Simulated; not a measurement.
# Sb2Tm6Fe, PBEsol: a self-consistent calculation at fixed positions

Program: an electronic-structure code (development build), plane waves with its own PAW datasets. The cell is strained, with displaced atoms. It was generated, and needn't be a real material.

## Input

Lengths are in Å, energies in eV and positions fractional. Keys for the starting density, mixing and convergence are left out.

```yaml
crystal:
  lattice:
    - [8.247635, 0.029718, 0.134339]
    - [-4.098081, 6.917389, -0.003982]
    - [0.06911, 0.037535, 3.987117]
  atoms:
    - { symbol: Sb, position: [0.35323, 0.668044, 0.020283] }
    - { symbol: Sb, position: [0.686727, 0.344925, 0.985646] }
    - { symbol: Tm, position: [0.226371, 0.021695, 0.990346] }
    - { symbol: Tm, position: [0.764428, 0.730064, 0.003951] }
    - { symbol: Tm, position: [0.959671, 0.24288, 0.029105] }
    - { symbol: Tm, position: [0.595337, 0.00053, 0.559789] }
    - { symbol: Tm, position: [0.394095, 0.394753, 0.516063] }
    - { symbol: Tm, position: [0.982233, 0.614017, 0.457287] }
    - { symbol: Fe, position: [0.007241, 0.981471, 0.475467] }
kpoints:
  mp_grid: { grid: [3, 3, 5], shift: [0.0, 0.5, 0.0] }
magnetization:
  spin_polarized: false
scf:
  occupations: { method: fermi_dirac, width: 0.1261 }
  lower_state_search: "off"
hamiltonian:
  pseudopotentials: { kind: paw }
  xc: pbesol
basis:
  ecutwfc: 420
```

## Result

- Free energy: -94041.2468 eV per cell, -10449.0274 eV per atom (its zero depends on the PAW datasets)
- Energy extrapolated to zero smearing: -94039.7743 eV per cell
- Valence electrons: 184
- k-points at the start of the run: 23
- Spin: not polarised

Electrons near each atom are the smooth valence density's integral over a sphere (radii in Å: Sb 1.40, Tm 1.40, Fe 1.40). The spheres may overlap, only waves up to 11 Å⁻¹ are summed, and the values aren't ionic charges.

| Atom | Electrons |
|---|---|
| Sb 1 | 13.26 |
| Sb 2 | 13.42 |
| Tm 3 | 21.06 |
| Tm 4 | 21.06 |
| Tm 5 | 20.98 |
| Tm 6 | 20.91 |
| Tm 7 | 20.90 |
| Tm 8 | 20.99 |
| Fe 9 | 15.70 |

Long-wave Fourier components of the smooth valence density, as its integral over the cell times exp(-iG·r), in electrons:

| h k l | d, Å | Re | Im |
|---|---|---|---|
| 1 0 0 | 7.107 | 14.2 | 7.69 |
| 1 -1 0 | 7.064 | 13.8 | -9.13 |
| 0 1 0 | 6.931 | 8.53 | 0.18 |
| 2 -1 0 | 4.122 | -2.86 | -24.6 |
| 1 1 0 | 4.043 | -3.22 | -0.65 |
| 1 -2 0 | 4.019 | -10.9 | -1.91 |
| 0 0 1 | 3.985 | 10.4 | -1.42 |
| 2 0 0 | 3.554 | 11.4 | 12.4 |
| 1 0 1 | 3.534 | 6.58 | -9.58 |
| 2 -2 0 | 3.532 | 8.30 | -24.3 |
| 1 -1 1 | 3.500 | 2.41 | 0.52 |
| 0 1 1 | 3.482 | 6.28 | 3.95 |
| 0 2 0 | 3.466 | 9.68 | -7.21 |
| 1 -1 -1 | 3.442 | 5.03 | 4.06 |

This state isn't known to be the ground state.
